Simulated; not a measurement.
# Y2Cl6, LDA: a self-consistent calculation at fixed positions

Program: an electronic-structure code (development build), plane waves with its own PAW datasets. The cell is a known structure type with other elements put in, at an estimated volume, with no exact symmetry. It was generated, and needn't be a real material.

## Input

Lengths are in Å, energies in eV and positions fractional. Keys for the starting density, mixing and convergence are left out.

```yaml
crystal:
  lattice:
    - [6.5842333, -0.03280568, 0.04196987]
    - [-3.32052674, 5.8017621, 0.04251288]
    - [-3.2653286, 2.00819957, 5.82151051]
  atoms:
    - { symbol: "Y", position: [0.984534, 0.982444, 0.008097] }
    - { symbol: "Y", position: [0.508787, 0.50671, 0.500227] }
    - { symbol: Cl, position: [0.149038, 0.65063, 0.265145] }
    - { symbol: Cl, position: [0.381746, 0.277708, 0.257695] }
    - { symbol: Cl, position: [0.745685, 0.847687, 0.272609] }
    - { symbol: Cl, position: [0.853111, 0.332826, 0.771325] }
    - { symbol: Cl, position: [0.654943, 0.729562, 0.76595] }
    - { symbol: Cl, position: [0.256333, 0.146648, 0.738579] }
kpoints:
  mp_grid: { grid: [4, 4, 3], shift: [0.0, 0.0, 0.5] }
magnetization:
  spin_polarized: false
scf:
  occupations: { method: fermi_dirac }
hamiltonian:
  pseudopotentials: { kind: paw }
  xc: lda
basis:
  ecutwfc: 420
```

## Result

- Free energy: -13772.3180 eV per cell, -1721.5398 eV per atom (its zero depends on the PAW datasets)
- Energy extrapolated to zero smearing: -13772.3180 eV per cell
- Valence electrons: 64
- k-points at the start of the run: 26
- Spin: not polarised

Electrons near each atom are the smooth valence density's integral over a sphere (radii in Å: Y 1.40, Cl 1.28). The spheres may overlap, only waves up to 11 Å⁻¹ are summed, and the values aren't ionic charges.

| Atom | Electrons |
|---|---|
| Y 1 | 9.04 |
| Y 2 | 9.27 |
| Cl 3 | 6.30 |
| Cl 4 | 6.27 |
| Cl 5 | 6.36 |
| Cl 6 | 6.30 |
| Cl 7 | 6.30 |
| Cl 8 | 6.28 |

Long-wave Fourier components of the smooth valence density, as its integral over the cell times exp(-iG·r), in electrons:

| h k l | d, Å | Re | Im |
|---|---|---|---|
| 0 0 1 | 5.820 | -0.78 | -0.40 |
| 1 -1 -1 | 5.458 | -1.13 | 0.24 |
| 0 1 0 | 5.455 | -1.26 | 1.03 |
| 1 0 0 | 5.451 | -1.06 | 2.02 |
| 0 1 1 | 4.871 | 21.7 | 0.53 |
| 1 -1 0 | 4.801 | 22.2 | -0.64 |
| 1 0 -1 | 4.724 | 21.1 | 1.00 |
| 1 0 1 | 3.502 | 7.57 | 1.69 |
| 1 -1 -2 | 3.476 | 8.11 | 1.24 |
| 0 1 -1 | 3.448 | 5.87 | -0.45 |
| 1 -2 -1 | 3.342 | -1.19 | -0.35 |
| 1 1 0 | 3.313 | 2.58 | 1.44 |
| 2 -1 -1 | 3.292 | 2.09 | -0.22 |
| 0 1 2 | 3.019 | -0.59 | -0.29 |

This state isn't known to be the ground state.
